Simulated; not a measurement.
# O2Pd2, a composed functional: a self-consistent calculation at fixed positions

Program: an electronic-structure code (development build), plane waves with its own PAW datasets. The cell is strained, with displaced atoms. It was generated, and needn't be a real material.

## Input

Lengths are in Å, energies in eV and positions fractional. Keys for the starting density, mixing and convergence are left out.

```yaml
crystal:
  lattice:
    - [3.112851, 0.035586, -7.0e-05]
    - [0.035586, 3.065959, 0.011085]
    - [-0.000123, 0.01949, 5.444325]
  atoms:
    - { symbol: O, position: [0.007448, 0.004792, 0.249062] }
    - { symbol: O, position: [0.996094, 0.00012, 0.748654] }
    - { symbol: Pd, position: [0.498933, 0.991413, 0.002264], spin: 1.0 }
    - { symbol: Pd, position: [0.013649, 0.51793, 0.503928], spin: 1.0 }
kpoints:
  mp_grid: { grid: [4, 4, 2], shift: [0, 0, 0] }
magnetization:
  spin_polarized: true
scf:
  occupations: { method: fermi_dirac, width: 0.0902 }
hamiltonian:
  pseudopotentials: { kind: paw }
  xc:
    exchange: pbe
    correlation: pbe
    exx: { coeff: 0.334, omega: 0.22 }
basis:
  ecutwfc: 420
```

## Result

The hybrid ran on the mesh above. Its free energy and density were then corrected to a 6×6×4 mesh, by adding the change that a PBE run showed between the two meshes.

- Free energy: -15083.6870 eV per cell, -3770.9218 eV per atom (its zero depends on the PAW datasets)
- Valence electrons: 48
- k-points at the start of the run: 20
- Spin: collinear, with every site's spin moment under 0.01 μB

Electrons near each atom are the smooth valence density's integral over a sphere (radii in Å: O 0.95, Pd 1.40). The spheres may overlap, only waves up to 11 Å⁻¹ are summed, and the values aren't ionic charges.

| Atom | Electrons |
|---|---|
| O 1 | 5.70 |
| O 2 | 5.70 |
| Pd 3 | 17.38 |
| Pd 4 | 17.46 |

Long-wave Fourier components of the smooth valence density, as the integral over the cell of the density times exp(-iG·r), in electrons:

| h k l | d, Å | Re | Im |
|---|---|---|---|
| 0 0 1 | 5.444 | -0.02 | 0.16 |
| 1 0 0 | 3.112 | 8.80 | -1.19 |
| 0 1 0 | 3.065 | 8.80 | 1.82 |
| 0 0 2 | 2.722 | 13.2 | -0.96 |
| 1 0 -1 | 2.702 | -20.9 | 0.41 |
| 1 0 1 | 2.702 | -21.4 | 1.23 |
| 0 1 1 | 2.679 | 20.8 | -1.04 |
| 0 1 -1 | 2.663 | 20.9 | -0.23 |
| 1 1 0 | 2.209 | -10.0 | 0.98 |
| 1 -1 0 | 2.159 | -9.85 | 0.19 |
| 1 1 1 | 2.051 | -0.50 | -2.05 |
| 1 0 -2 | 2.049 | -6.33 | -0.40 |
| 1 0 2 | 2.049 | -6.41 | -0.89 |
| 1 1 -1 | 2.044 | 0.21 | -1.90 |

This state isn't known to be the ground state.
